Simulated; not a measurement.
# SbMn2Na3O5, r2SCAN: a self-consistent calculation at fixed positions

Program: an electronic-structure code (development build), plane waves with its own PAW datasets. The cell is a crystal's, with a point defect. It was generated, and needn't be a real material.

## Input

Lengths are in Å, energies in eV and positions fractional. Keys for the starting density, mixing and convergence are left out.

```yaml
crystal:
  lattice:
    - [2.7851, 4.806663, 0.012075]
    - [2.798332, -4.814322, 0.014673]
    - [1.863259, -0.001113, -5.500228]
  atoms:
    - { symbol: Sb, position: [0.012802, 0.998791, 0.006725] }
    - { symbol: Mn, position: [0.680487, 0.312832, 0.020584] }
    - { symbol: Mn, position: [0.318267, 0.65549, 0.998248] }
    - { symbol: Na, position: [0.513443, 0.507869, 0.494723] }
    - { symbol: Na, position: [0.831536, 0.170451, 0.510444] }
    - { symbol: Na, position: [0.14028, 0.819011, 0.498327] }
    - { symbol: O, position: [0.638613, 0.931992, 0.209051] }
    - { symbol: O, position: [0.054192, 0.363078, 0.788144] }
    - { symbol: O, position: [0.382702, 0.058101, 0.795066] }
    - { symbol: O, position: [0.753263, 0.753202, 0.810499] }
    - { symbol: O, position: [0.236671, 0.230248, 0.190739] }
kpoints:
  mp_grid: { grid: [4, 4, 3], shift: [0.0, 0.5, 0.5] }
magnetization:
  spin_polarized: false
scf:
  occupations: { method: gaussian, width: 0.2064 }
  lower_state_search: "off"
hamiltonian:
  pseudopotentials: { kind: paw }
  xc: r2scan
total_charge: 1
basis:
  ecutwfc: 500
```

## Result

- Free energy: -21621.8480 eV per cell, -1965.6225 eV per atom (its zero depends on the PAW datasets)
- Energy extrapolated to zero smearing: -21621.6781 eV per cell
- Valence electrons: 101
- k-points at the start of the run: 24
- Spin: not polarised

Electrons near each atom are the smooth valence density's integral over a sphere (radii in Å: Sb 1.40, Mn 1.40, Na 1.40, O 0.95). The spheres may overlap, only waves up to 11 Å⁻¹ are summed, and the values aren't ionic charges.

| Atom | Electrons |
|---|---|
| Sb 1 | 13.55 |
| Mn 2 | 14.03 |
| Mn 3 | 13.97 |
| Na 4 | 8.28 |
| Na 5 | 8.36 |
| Na 6 | 8.29 |
| O 7 | 5.65 |
| O 8 | 5.63 |
| O 9 | 5.63 |
| O 10 | 5.61 |
| O 11 | 5.71 |

Long-wave Fourier components of the smooth valence density, as its integral over the cell times exp(-iG·r), in electrons:

| h k l | d, Å | Re | Im |
|---|---|---|---|
| 0 0 1 | 5.509 | 22.9 | 3.50 |
| 1 -1 0 | 4.811 | 1.68 | 4.97 |
| 0 1 0 | 4.646 | 6.05 | -4.13 |
| 1 0 0 | 4.635 | 0.14 | -0.80 |
| 0 1 1 | 4.166 | -0.81 | -5.54 |
| 1 0 1 | 4.159 | -0.51 | 1.90 |
| 1 -1 1 | 3.624 | 0.79 | -0.56 |
| 1 -1 -1 | 3.623 | -4.12 | 4.57 |
| 0 1 -1 | 3.147 | 4.00 | 0.76 |
| 1 0 -1 | 3.143 | -1.29 | -6.35 |
| 0 0 2 | 2.755 | 29.2 | -1.25 |
| 1 1 1 | 2.751 | 6.62 | -4.97 |
| 1 -2 0 | 2.747 | 6.68 | -8.73 |
| 2 -1 0 | 2.740 | 4.49 | 0.54 |

This state isn't known to be the ground state.
